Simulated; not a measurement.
# Sr3Sc3Se6Bi2Cl2F2, a composed functional: a self-consistent calculation at fixed positions

Program: an electronic-structure code (development build), plane waves with its own PAW datasets. The cell is a stack of two films. It was generated, and needn't be a real material.

## Input

Lengths are in Å, energies in eV and positions fractional. Keys for the starting density, mixing and convergence are left out.

```yaml
crystal:
  lattice:
    - [4.155881, 0.003795, 0.027399]
    - [-1.040831, -7.471281, 0.050526]
    - [0.100638, -0.118747, 15.154617]
  atoms:
    - { symbol: Sr, position: [0.86942, 0.882452, 0.100585] }
    - { symbol: Sr, position: [0.379774, 0.772567, 0.313451] }
    - { symbol: Sr, position: [0.839146, 0.717211, 0.545936] }
    - { symbol: Sc, position: [0.650688, 0.312617, 0.206551] }
    - { symbol: Sc, position: [0.0643, 0.244273, 0.431346] }
    - { symbol: Sc, position: [0.521505, 0.205589, 0.656299] }
    - { symbol: Se, position: [0.261017, 0.581877, 0.145627] }
    - { symbol: Se, position: [0.665303, 0.482714, 0.382706] }
    - { symbol: Se, position: [0.142192, 0.441296, 0.60754] }
    - { symbol: Se, position: [0.519347, 0.179873, 0.027991] }
    - { symbol: Se, position: [0.010102, 0.094221, 0.261738] }
    - { symbol: Se, position: [0.429191, 0.999739, 0.488955] }
    - { symbol: Bi, position: [0.286001, 0.597606, 0.931639] }
    - { symbol: Bi, position: [0.771129, 0.165698, 0.798167] }
    - { symbol: Cl, position: [0.202873, 0.032016, 0.925265] }
    - { symbol: Cl, position: [0.807694, 0.732191, 0.775042] }
    - { symbol: F, position: [0.832897, 0.369668, 0.927689] }
    - { symbol: F, position: [0.292086, 0.358176, 0.782195] }
kpoints:
  mp_grid: { grid: [5, 3, 2], shift: [0.0, 0.0, 0.5] }
magnetization:
  spin_polarized: false
scf:
  occupations: { method: fermi_dirac }
  lower_state_search: "off"
hamiltonian:
  pseudopotentials: { kind: paw }
  xc: { exchange: r2scan, correlation: pbesol }
basis:
  ecutwfc: 500
```

## Result

- Free energy: -78687.2892 eV per cell, -4371.5161 eV per atom (its zero depends on the PAW datasets)
- Energy extrapolated to zero smearing: -78687.1099 eV per cell
- Valence electrons: 217
- k-points at the start of the run: 15
- Spin: not polarised

Electrons near each atom are the smooth valence density's integral over a sphere (radii in Å: Sr 1.40, Sc 1.40, Se 1.40, Bi 1.40, Cl 1.28, F 0.96). The spheres may overlap, only waves up to 11 Å⁻¹ are summed, and the values aren't ionic charges.

| Atom | Electrons |
|---|---|
| Sr 1 | 8.05 |
| Sr 2 | 8.06 |
| Sr 3 | 8.05 |
| Sc 4 | 9.32 |
| Sc 5 | 9.31 |
| Sc 6 | 9.58 |
| Se 7 | 15.11 |
| Se 8 | 15.20 |
| Se 9 | 15.14 |
| Se 10 | 15.09 |
| Se 11 | 15.24 |
| Se 12 | 15.17 |
| Bi 13 | 12.45 |
| Bi 14 | 12.77 |
| Cl 15 | 6.27 |
| Cl 16 | 6.16 |
| F 17 | 6.69 |
| F 18 | 6.69 |

Long-wave Fourier components of the smooth valence density, as its integral over the cell times exp(-iG·r), in electrons:

| h k l | d, Å | Re | Im |
|---|---|---|---|
| 0 0 1 | 15.152 | -1.20 | -10.6 |
| 0 0 2 | 7.576 | 6.22 | 4.10 |
| 0 1 0 | 7.470 | -10.7 | -36.3 |
| 0 1 1 | 6.741 | 10.7 | -4.78 |
| 0 1 -1 | 6.659 | -9.90 | 4.79 |
| 0 1 2 | 5.361 | 6.00 | 11.9 |
| 0 1 -2 | 5.278 | -1.13 | 4.39 |
| 0 0 3 | 5.051 | -7.35 | 5.25 |
| 0 1 3 | 4.215 | -10.7 | -17.5 |
| 0 1 -3 | 4.154 | -5.17 | -6.85 |
| 1 0 0 | 4.115 | -9.14 | -7.07 |
| 1 0 1 | 3.987 | -3.67 | -1.98 |
| 1 0 -1 | 3.956 | -2.19 | -2.94 |
| 1 -1 0 | 3.837 | -14.8 | 5.81 |

This state isn't known to be the ground state.
